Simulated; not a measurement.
# PtAuSi2Tm, r2SCAN: a self-consistent calculation at fixed positions

Program: an electronic-structure code (development build), plane waves with its own PAW datasets. The cell is a crystal's, with a point defect. It was generated, and needn't be a real material.

## Input

Lengths are in Å, energies in eV and positions fractional. Keys for the starting density, mixing and convergence are left out.

```yaml
crystal:
  lattice:
    - [-0.00714, 4.1636, -0.019706]
    - [4.179224, -0.00714, 0.022264]
    - [2.0594, 2.101811, -4.99524]
  atoms:
    - { symbol: Pt, position: [0.707643, 0.275848, 0.493814] }
    - { symbol: Au, position: [0.266374, 0.737747, 0.495152] }
    - { symbol: Si, position: [0.490245, 0.405921, 0.211206] }
    - { symbol: Si, position: [0.648461, 0.584891, 0.715388] }
    - { symbol: Tm, position: [0.974455, 0.024187, 0.987747] }
kpoints:
  mp_grid: { grid: [5, 5, 4], shift: [0.5, 0.5, 0.0] }
magnetization:
  spin_polarized: false
scf:
  occupations: { method: fermi_dirac }
  lower_state_search: standard
hamiltonian:
  pseudopotentials: { kind: paw }
  xc: r2scan
basis:
  ecutwfc: 500
```

## Result

- Free energy: -39901.8291 eV per cell, -7980.3658 eV per atom (its zero depends on the PAW datasets)
- Energy extrapolated to zero smearing: -39901.6645 eV per cell
- Valence electrons: 68
- k-points at the start of the run: 51
- Spin: not polarised

Electrons near each atom are the smooth valence density's integral over a sphere (radii in Å: Pt 1.40, Au 1.40, Si 1.40, Tm 1.40). The spheres may overlap, only waves up to 11 Å⁻¹ are summed, and the values aren't ionic charges.

| Atom | Electrons |
|---|---|
| Pt 1 | 17.65 |
| Au 2 | 18.29 |
| Si 3 | 4.14 |
| Si 4 | 4.36 |
| Tm 5 | 20.90 |

Long-wave Fourier components of the smooth valence density, as its integral over the cell times exp(-iG·r), in electrons:

| h k l | d, Å | Re | Im |
|---|---|---|---|
| 0 0 1 | 4.996 | -11.0 | 0.47 |
| 0 1 0 | 3.870 | 11.3 | -1.84 |
| 1 0 1 | 3.856 | 20.6 | 6.03 |
| 0 1 1 | 3.841 | 19.0 | -2.73 |
| 1 0 0 | 3.830 | 9.73 | 3.02 |
| 1 -1 0 | 2.954 | -4.52 | 1.36 |
| 1 1 1 | 2.945 | -4.91 | -0.57 |
| 0 1 -1 | 2.618 | 17.2 | -4.37 |
| 1 0 2 | 2.613 | 11.2 | 3.18 |
| 0 1 2 | 2.591 | 13.1 | 1.23 |
| 1 0 -1 | 2.589 | 18.1 | 1.81 |
| 1 -1 1 | 2.559 | 31.2 | 8.20 |
| 1 1 0 | 2.538 | 33.6 | 0.56 |
| 1 1 2 | 2.536 | 32.2 | 4.27 |

This state isn't known to be the ground state.
